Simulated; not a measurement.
# Am4, PBE: a self-consistent calculation at fixed positions

Program: an electronic-structure code (development build), plane waves with its own PAW datasets. The cell matches entry 9008524 of the Crystallography Open Database, at 1.048 times its volume per atom.

## Input

Lengths are in Å, energies in eV and positions fractional. Keys for the starting density, mixing and convergence are left out.

```yaml
crystal:
  lattice:
    - [1.76416, 3.055612, 0.0]
    - [-1.76416, 3.055612, 0.0]
    - [0.0, 0.0, 11.425905]
  atoms:
    - { symbol: Am, position: [0.0, 0.0, 0.0] }
    - { symbol: Am, position: [0.0, 0.0, 0.5] }
    - { symbol: Am, position: [0.33333, 0.33334, 0.75] }
    - { symbol: Am, position: [0.66666, 0.66667, 0.25] }
kpoints:
  mp_grid: { grid: [6, 6, 2], shift: [0.0, 0.0, 0.5] }
magnetization:
  spin_polarized: false
scf:
  occupations: { method: fermi_dirac }
  lower_state_search: "off"
hamiltonian:
  pseudopotentials: { kind: paw }
  xc: pbe
basis:
  ecutwfc: 420
```

## Result

- Free energy: -62445.7468 eV per cell, -15611.4367 eV per atom (its zero depends on the PAW datasets)
- Energy extrapolated to zero smearing: -62444.7986 eV per cell
- Valence electrons: 68
- k-points at the start of the run: 7
- Spin: not polarised

Electrons near each atom are the smooth valence density's integral over a sphere (radii in Å: Am 1.40). The spheres may overlap, only waves up to 11 Å⁻¹ are summed, and the values aren't ionic charges.

| Atom | Electrons |
|---|---|
| Am 1 | 14.37 |
| Am 2 | 14.37 |
| Am 3 | 14.37 |
| Am 4 | 14.37 |

Long-wave Fourier components of the smooth valence density, as the integral over the cell of the density times exp(-iG·r), in electrons:

| h k l | d, Å | Re | Im |
|---|---|---|---|
| 1 1 0 | 3.056 | 8.71 | 0.00 |
| 0 1 0 | 3.056 | 8.71 | 0.00 |
| 1 0 0 | 3.056 | 8.71 | 0.00 |
| 1 1 1 | 2.952 | -14.5 | 0.00 |
| 1 1 -1 | 2.952 | 14.5 | 0.00 |
| 0 1 1 | 2.952 | 14.5 | 0.00 |
| 0 1 -1 | 2.952 | -14.5 | 0.00 |
| 1 0 1 | 2.952 | 14.5 | 0.00 |
| 1 0 -1 | 2.952 | -14.5 | 0.00 |
| 0 0 4 | 2.857 | 32.2 | 0.00 |
| 0 1 2 | 2.694 | 22.4 | 0.00 |
| 0 1 -2 | 2.694 | 22.4 | 0.00 |
| 1 0 2 | 2.694 | 22.4 | 0.00 |
| 1 0 -2 | 2.694 | 22.4 | 0.00 |

This state isn't known to be the ground state.
